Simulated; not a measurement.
# Ag4Be2, PBE: a self-consistent calculation at fixed positions

Program: an electronic-structure code (development build), plane waves with its own PAW datasets. The cell is a known structure type with other elements put in, at an estimated volume. It was generated, and needn't be a real material.

## Input

Lengths are in Å, energies in eV and positions fractional. Keys for the starting density, mixing and convergence are left out.

```yaml
crystal:
  lattice:
    - [4.728595, 0.0, 0.0]
    - [0.0, 4.728595, 0.0]
    - [0.0, 0.0, 4.728595]
  atoms:
    - { symbol: Ag, position: [0.0, 0.0, 0.0] }
    - { symbol: Ag, position: [0.0, 0.5, 0.5] }
    - { symbol: Ag, position: [0.5, 0.5, 0.0] }
    - { symbol: Ag, position: [0.5, 0.0, 0.5] }
    - { symbol: Be, position: [0.25, 0.25, 0.25] }
    - { symbol: Be, position: [0.75, 0.75, 0.75] }
kpoints:
  mp_grid: { grid: [4, 4, 4], shift: [0.5, 0.5, 0.5] }
magnetization:
  spin_polarized: false
scf:
  occupations: { method: cold, width: 0.0144 }
  lower_state_search: "off"
hamiltonian:
  pseudopotentials: { kind: paw }
  xc: pbe
basis:
  ecutwfc: 420
```

## Result

- Free energy: -30540.8786 eV per cell, -5090.1464 eV per atom (its zero depends on the PAW datasets)
- Energy extrapolated to zero smearing: -30540.8786 eV per cell
- Valence electrons: 80
- k-points at the start of the run: 4
- Spin: not polarised

Electrons near each atom are the smooth valence density's integral over a sphere (radii in Å: Ag 1.40, Be 1.31). The spheres may overlap, only waves up to 11 Å⁻¹ are summed, and the values aren't ionic charges.

| Atom | Electrons |
|---|---|
| Ag 1 | 18.14 |
| Ag 2 | 18.14 |
| Ag 3 | 18.14 |
| Ag 4 | 18.14 |
| Be 5 | 3.04 |
| Be 6 | 3.04 |

Long-wave Fourier components of the smooth valence density, as its integral over the cell times exp(-iG·r), in electrons:

| h k l | d, Å | Re | Im |
|---|---|---|---|
| 0 1 1 | 3.344 | -1.43 | 0.00 |
| 0 1 -1 | 3.344 | 1.43 | 0.00 |
| 1 0 1 | 3.344 | -1.43 | 0.00 |
| 1 0 -1 | 3.344 | 1.43 | 0.00 |
| 1 1 0 | 3.344 | -1.43 | 0.00 |
| 1 -1 0 | 3.344 | 1.43 | 0.00 |
| 1 1 1 | 2.730 | 46.7 | 0.00 |
| 1 1 -1 | 2.730 | 46.7 | 0.00 |
| 1 -1 1 | 2.730 | 46.7 | 0.00 |
| 1 -1 -1 | 2.730 | 46.7 | 0.00 |
| 0 0 2 | 2.364 | 40.4 | 0.00 |
| 0 2 0 | 2.364 | 40.4 | 0.00 |
| 2 0 0 | 2.364 | 40.4 | 0.00 |
| 1 1 2 | 1.930 | 0.02 | 0.00 |

This state isn't known to be the ground state.
